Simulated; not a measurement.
# Pb2Zn2O8, RPBE: a self-consistent calculation at fixed positions

Program: an electronic-structure code (development build), plane waves with its own PAW datasets. The cell is a known structure type with other elements put in, at an estimated volume. It was generated, and needn't be a real material.

## Input

Lengths are in Å, energies in eV and positions fractional. Keys for the starting density, mixing and convergence are left out.

```yaml
crystal:
  lattice:
    - [0.0, 5.45492, 0.0]
    - [5.45492, 0.0, 0.0]
    - [2.72746, 2.72746, -6.076805]
  atoms:
    - { symbol: Pb, position: [0.625, 0.875, 0.25] }
    - { symbol: Pb, position: [0.375, 0.125, 0.75] }
    - { symbol: Zn, position: [0.875, 0.625, 0.75] }
    - { symbol: Zn, position: [0.125, 0.375, 0.25] }
    - { symbol: O, position: [0.6581, 0.3095, 0.9118] }
    - { symbol: O, position: [0.8095, 0.4301, 0.4118] }
    - { symbol: O, position: [0.9301, 0.7787, 0.9118] }
    - { symbol: O, position: [0.2787, 0.1581, 0.4118] }
    - { symbol: O, position: [0.3419, 0.6905, 0.0882] }
    - { symbol: O, position: [0.1905, 0.5699, 0.5882] }
    - { symbol: O, position: [0.0699, 0.2213, 0.0882] }
    - { symbol: O, position: [0.7213, 0.8419, 0.5882] }
kpoints:
  mp_grid: { grid: [4, 4, 3], shift: [0.5, 0.5, 0.5] }
magnetization:
  spin_polarized: false
scf:
  occupations: { method: fermi_dirac }
  lower_state_search: "off"
hamiltonian:
  pseudopotentials: { kind: paw }
  xc: rpbe
basis:
  ecutwfc: 420
```

## Result

- Free energy: -35026.8228 eV per cell, -2918.9019 eV per atom (its zero depends on the PAW datasets)
- Energy extrapolated to zero smearing: -35026.5659 eV per cell
- Valence electrons: 100
- k-points at the start of the run: 24
- Spin: not polarised

Electrons near each atom are the smooth valence density's integral over a sphere (radii in Å: Pb 1.40, Zn 1.40, O 0.95). The spheres may overlap, only waves up to 11 Å⁻¹ are summed, and the values aren't ionic charges.

| Atom | Electrons |
|---|---|
| Pb 1 | 11.58 |
| Pb 2 | 11.58 |
| Zn 3 | 13.18 |
| Zn 4 | 13.18 |
| O 5 | 5.48 |
| O 6 | 5.48 |
| O 7 | 5.48 |
| O 8 | 5.48 |
| O 9 | 5.48 |
| O 10 | 5.48 |
| O 11 | 5.48 |
| O 12 | 5.48 |

Long-wave Fourier components of the smooth valence density, as its integral over the cell times exp(-iG·r), in electrons:

| h k l | d, Å | Re | Im |
|---|---|---|---|
| 0 1 0 | 4.977 | -5.32 | 0.00 |
| 0 1 1 | 4.977 | -5.32 | 0.00 |
| 1 0 0 | 4.977 | 5.32 | 0.00 |
| 1 0 1 | 4.977 | -5.32 | 0.00 |
| 1 1 0 | 3.257 | -34.4 | 0.00 |
| 1 1 2 | 3.257 | 34.4 | 0.00 |
| 1 -1 1 | 3.257 | 34.4 | 0.00 |
| 1 -1 -1 | 3.257 | -34.4 | 0.00 |
| 0 1 2 | 3.252 | 8.69 | 0.00 |
| 0 1 -1 | 3.252 | 8.69 | 0.00 |
| 1 0 2 | 3.252 | -8.69 | 0.00 |
| 1 0 -1 | 3.252 | 8.69 | 0.00 |
| 0 0 2 | 3.038 | -15.7 | 0.00 |
| 0 2 1 | 2.728 | 10.7 | 0.00 |

This state isn't known to be the ground state.
